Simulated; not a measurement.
# CuDy, r2SCAN: a self-consistent calculation at fixed positions

Program: an electronic-structure code (development build), plane waves with its own PAW datasets. The cell matches entry 1524193 of the Crystallography Open Database, at 0.986 times its volume per atom.

## Input

Lengths are in Å, energies in eV and positions fractional. Keys for the starting density, mixing and convergence are left out.

```yaml
crystal:
  lattice:
    - [3.4432197, 0.0, 0.0]
    - [0.0, 3.4432197, 0.0]
    - [0.0, 0.0, 3.4432197]
  atoms:
    - { symbol: Cu, position: [0.0, 0.0, 0.0] }
    - { symbol: Dy, position: [0.5, 0.5, 0.5] }
kpoints:
  mp_grid: { grid: [5, 5, 5], shift: [0.5, 0.5, 0.5] }
magnetization:
  spin_polarized: false
scf:
  occupations: { method: fermi_dirac }
  lower_state_search: standard
hamiltonian:
  pseudopotentials: { kind: paw }
  xc: r2scan
basis:
  ecutwfc: 500
```

## Result

- Free energy: -17245.1203 eV per cell, -8622.5602 eV per atom (its zero depends on the PAW datasets)
- Energy extrapolated to zero smearing: -17244.9720 eV per cell
- Valence electrons: 39
- k-points at the start of the run: 63 (the crystal's symmetry wasn't imposed)
- Spin: not polarised

Electrons near each atom are the smooth valence density's integral over a sphere (radii in Å: Cu 1.40, Dy 1.40). The spheres may overlap, only waves up to 11 Å⁻¹ are summed, and the values aren't ionic charges.

| Atom | Electrons |
|---|---|
| Cu 1 | 18.52 |
| Dy 2 | 17.87 |

Long-wave Fourier components of the smooth valence density, as its integral over the cell times exp(-iG·r), in electrons:

| h k l | d, Å | Re | Im |
|---|---|---|---|
| 0 0 1 | 3.443 | 1.68 | 0.00 |
| 0 1 0 | 3.443 | 1.68 | 0.00 |
| 1 0 0 | 3.443 | 1.68 | 0.00 |
| 0 1 1 | 2.435 | 23.7 | 0.00 |
| 0 1 -1 | 2.435 | 23.7 | 0.00 |
| 1 0 1 | 2.435 | 23.7 | 0.00 |
| 1 0 -1 | 2.435 | 23.7 | 0.00 |
| 1 1 0 | 2.435 | 23.7 | 0.00 |
| 1 -1 0 | 2.435 | 23.7 | 0.00 |
| 1 1 1 | 1.988 | 2.58 | 0.00 |
| 1 1 -1 | 1.988 | 2.58 | 0.00 |
| 1 -1 1 | 1.988 | 2.58 | 0.00 |
| 1 -1 -1 | 1.988 | 2.58 | 0.00 |
| 0 0 2 | 1.722 | 17.0 | 0.00 |

This state isn't known to be the ground state.
